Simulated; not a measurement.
# La2F2O2, PBE: a self-consistent calculation at fixed positions

Program: an electronic-structure code (development build), plane waves with its own PAW datasets. The cell is strained, with displaced atoms. It was generated, and needn't be a real material.

## Input

Lengths are in Å, energies in eV and positions fractional. Keys for the starting density, mixing and convergence are left out.

```yaml
crystal:
  lattice:
    - [2.045905, 3.553506, 0.010069]
    - [-1.991661, 3.522188, 0.014946]
    - [-0.026191, -2.334548, 6.727688]
  atoms:
    - { symbol: La, position: [0.277304, 0.239866, 0.717269] }
    - { symbol: La, position: [0.754056, 0.731183, 0.257255] }
    - { symbol: F, position: [0.389114, 0.380061, 0.131691] }
    - { symbol: F, position: [0.629874, 0.595846, 0.900028] }
    - { symbol: O, position: [0.187684, 0.111777, 0.409663] }
    - { symbol: O, position: [0.881839, 0.945976, 0.642437] }
kpoints:
  mp_grid: { grid: [5, 5, 3], shift: [0.0, 0.0, 0.5] }
magnetization:
  spin_polarized: false
scf:
  occupations: { method: fermi_dirac }
  lower_state_search: "off"
hamiltonian:
  pseudopotentials: { kind: paw }
  xc: pbe
basis:
  ecutwfc: 420
```

## Result

- Free energy: -15263.2256 eV per cell, -2543.8709 eV per atom (its zero depends on the PAW datasets)
- Energy extrapolated to zero smearing: -15263.2256 eV per cell
- Valence electrons: 48
- k-points at the start of the run: 38
- Spin: not polarised

Electrons near each atom are the smooth valence density's integral over a sphere (radii in Å: La 1.40, F 0.96, O 0.95). The spheres may overlap, only waves up to 11 Å⁻¹ are summed, and the values aren't ionic charges.

| Atom | Electrons |
|---|---|
| La 1 | 8.47 |
| La 2 | 8.17 |
| F 3 | 6.73 |
| F 4 | 6.73 |
| O 5 | 5.73 |
| O 6 | 5.68 |

Long-wave Fourier components of the smooth valence density, as its integral over the cell times exp(-iG·r), in electrons:

| h k l | d, Å | Re | Im |
|---|---|---|---|
| 0 0 1 | 6.736 | -0.76 | 0.38 |
| 1 1 -1 | 3.480 | 1.59 | -2.38 |
| 1 0 0 | 3.478 | -3.69 | -0.70 |
| 0 1 0 | 3.436 | -0.90 | -2.32 |
| 0 0 2 | 3.368 | -7.02 | -2.05 |
| 1 1 0 | 3.346 | -7.24 | -0.20 |
| 1 0 -1 | 3.331 | -9.11 | 1.54 |
| 0 1 -1 | 3.288 | -14.3 | -0.39 |
| 1 0 1 | 2.896 | -11.2 | 4.85 |
| 1 1 -2 | 2.888 | -11.9 | -2.81 |
| 0 1 1 | 2.875 | -11.6 | 4.50 |
| 1 1 1 | 2.671 | 2.73 | 2.59 |
| 1 0 -2 | 2.657 | 1.75 | -0.30 |
| 0 1 -2 | 2.631 | 3.63 | 0.90 |

This state isn't known to be the ground state.
